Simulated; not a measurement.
# F4Ni2, HSE06: a self-consistent calculation at fixed positions

Program: an electronic-structure code (development build), plane waves with its own PAW datasets. The cell is strained, with displaced atoms. It was generated, and needn't be a real material.

## Input

Lengths are in Å, energies in eV and positions fractional. Keys for the starting density, mixing and convergence are left out.

```yaml
crystal:
  lattice:
    - [4.600197, -0.088177, 0.028692]
    - [-0.088177, 4.585923, 0.035532]
    - [0.019028, 0.023564, 2.985369]
  atoms:
    - { symbol: F, position: [0.304883, 0.300486, 0.003837] }
    - { symbol: F, position: [0.181001, 0.800769, 0.49453] }
    - { symbol: F, position: [0.702163, 0.693804, 0.990211] }
    - { symbol: F, position: [0.799998, 0.196977, 0.501028] }
    - { symbol: Ni, position: [0.00874, 0.988779, 0.002026], spin: 2.0 }
    - { symbol: Ni, position: [0.498622, 0.496706, 0.512681], spin: -2.0 }
kpoints:
  mp_grid: { grid: [2, 2, 4], shift: [0, 0, 0] }
magnetization:
  spin_polarized: true
scf:
  occupations: { method: methfessel_paxton, width: 0.2234 }
hamiltonian:
  pseudopotentials: { kind: paw }
  xc: hse06
basis:
  ecutwfc: 420
```

## Result

The hybrid ran on the mesh above. Its free energy and density were then corrected to a 4×4×6 mesh, by adding the change that a PBE run showed between the two meshes.

- Free energy: -14910.9455 eV per cell, -2485.1576 eV per atom (its zero depends on the PAW datasets)
- Valence electrons: 64
- k-points at the start of the run: 12
- Spin: collinear
- Total spin moment of the cell: about 0.0 μB

Electrons near each atom are the smooth valence density's integral over a sphere (radii in Å: F 0.96, Ni 1.38). The spheres may overlap, only waves up to 11 Å⁻¹ are summed, and the values aren't ionic charges. The spin moments are the program's own, from other spheres that don't overlap.

| Atom | Electrons | Spin moment, μB |
|---|---|---|
| F 1 | 6.82 | -0.03 |
| F 2 | 6.82 | 0.04 |
| F 3 | 6.82 | -0.03 |
| F 4 | 6.78 | 0.03 |
| Ni 5 | 17.97 | 1.72 |
| Ni 6 | 17.80 | -1.73 |

Long-wave Fourier components of the smooth valence density, as its integral over the cell times exp(-iG·r), in electrons:

| h k l | d, Å | Re | Im |
|---|---|---|---|
| 1 0 0 | 4.597 | 0.60 | -0.59 |
| 0 1 0 | 4.583 | -0.13 | 0.70 |
| 1 -1 0 | 3.310 | 30.5 | -2.84 |
| 1 1 0 | 3.185 | 29.8 | 1.41 |
| 0 0 1 | 2.985 | 0.03 | 0.95 |
| 0 1 1 | 2.520 | 17.9 | -0.21 |
| 1 0 1 | 2.519 | 17.2 | -1.97 |
| 1 0 -1 | 2.489 | 18.3 | 0.52 |
| 0 1 -1 | 2.483 | 18.1 | 2.26 |
| 2 0 0 | 2.299 | 9.23 | -1.56 |
| 0 2 0 | 2.292 | 8.69 | 1.77 |
| 1 -1 -1 | 2.219 | 15.8 | -2.31 |
| 1 -1 1 | 2.214 | 15.5 | -0.26 |
| 1 1 1 | 2.200 | -15.5 | -0.21 |

This state isn't known to be the ground state.
